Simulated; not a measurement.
# NaGdS2, PBE: a self-consistent calculation at fixed positions

Program: an electronic-structure code (development build), plane waves with its own PAW datasets. The cell matches entry 4004089 of the Crystallography Open Database, at 0.990 times its volume per atom.

## Input

Lengths are in Å, energies in eV and positions fractional. Keys for the starting density, mixing and convergence are left out.

```yaml
crystal:
  lattice:
    - [3.999624, 0.0, 0.0]
    - [-1.999812, 3.46378, 0.0]
    - [-1.999812, 1.15459, 6.616707]
  atoms:
    - { symbol: Na, position: [0.0, 0.0, 0.0] }
    - { symbol: Gd, position: [0.5, 0.5, 0.5] }
    - { symbol: S, position: [0.24472, 0.75528, 0.73416] }
    - { symbol: S, position: [0.75528, 0.24472, 0.26584] }
kpoints:
  mp_grid: { grid: [5, 5, 3], shift: [0.0, 0.0, 0.5] }
magnetization:
  spin_polarized: false
scf:
  occupations: { method: fermi_dirac }
  lower_state_search: "off"
hamiltonian:
  pseudopotentials: { kind: paw }
  xc: pbe
basis:
  ecutwfc: 420
```

## Result

- Free energy: -12622.7179 eV per cell, -3155.6795 eV per atom (its zero depends on the PAW datasets)
- Energy extrapolated to zero smearing: -12622.3082 eV per cell
- Valence electrons: 39
- k-points at the start of the run: 24
- Spin: not polarised

Electrons near each atom are the smooth valence density's integral over a sphere (radii in Å: Na 1.40, Gd 1.40, S 1.32). The spheres may overlap, only waves up to 11 Å⁻¹ are summed, and the values aren't ionic charges.

| Atom | Electrons |
|---|---|
| Na 1 | 8.27 |
| Gd 2 | 15.81 |
| S 3 | 5.36 |
| S 4 | 5.36 |

Long-wave Fourier components of the smooth valence density, as its integral over the cell times exp(-iG·r), in electrons:

| h k l | d, Å | Re | Im |
|---|---|---|---|
| 0 0 1 | 6.617 | -8.46 | 0.00 |
| 0 1 0 | 3.412 | -4.36 | 0.00 |
| 1 0 0 | 3.412 | -4.36 | 0.00 |
| 1 -1 -1 | 3.412 | -4.36 | 0.00 |
| 0 0 2 | 3.308 | 12.1 | 0.00 |
| 0 1 1 | 3.270 | 12.0 | 0.00 |
| 1 0 -1 | 3.270 | 12.0 | 0.00 |
| 1 -1 0 | 3.270 | 12.0 | 0.00 |
| 0 1 -1 | 2.840 | 21.3 | 0.00 |
| 1 0 1 | 2.840 | 21.3 | 0.00 |
| 1 -1 -2 | 2.840 | 21.3 | 0.00 |
| 0 1 2 | 2.610 | -2.26 | 0.00 |
| 1 0 -2 | 2.610 | -2.26 | 0.00 |
| 1 -1 1 | 2.610 | -2.26 | 0.00 |

This state isn't known to be the ground state.
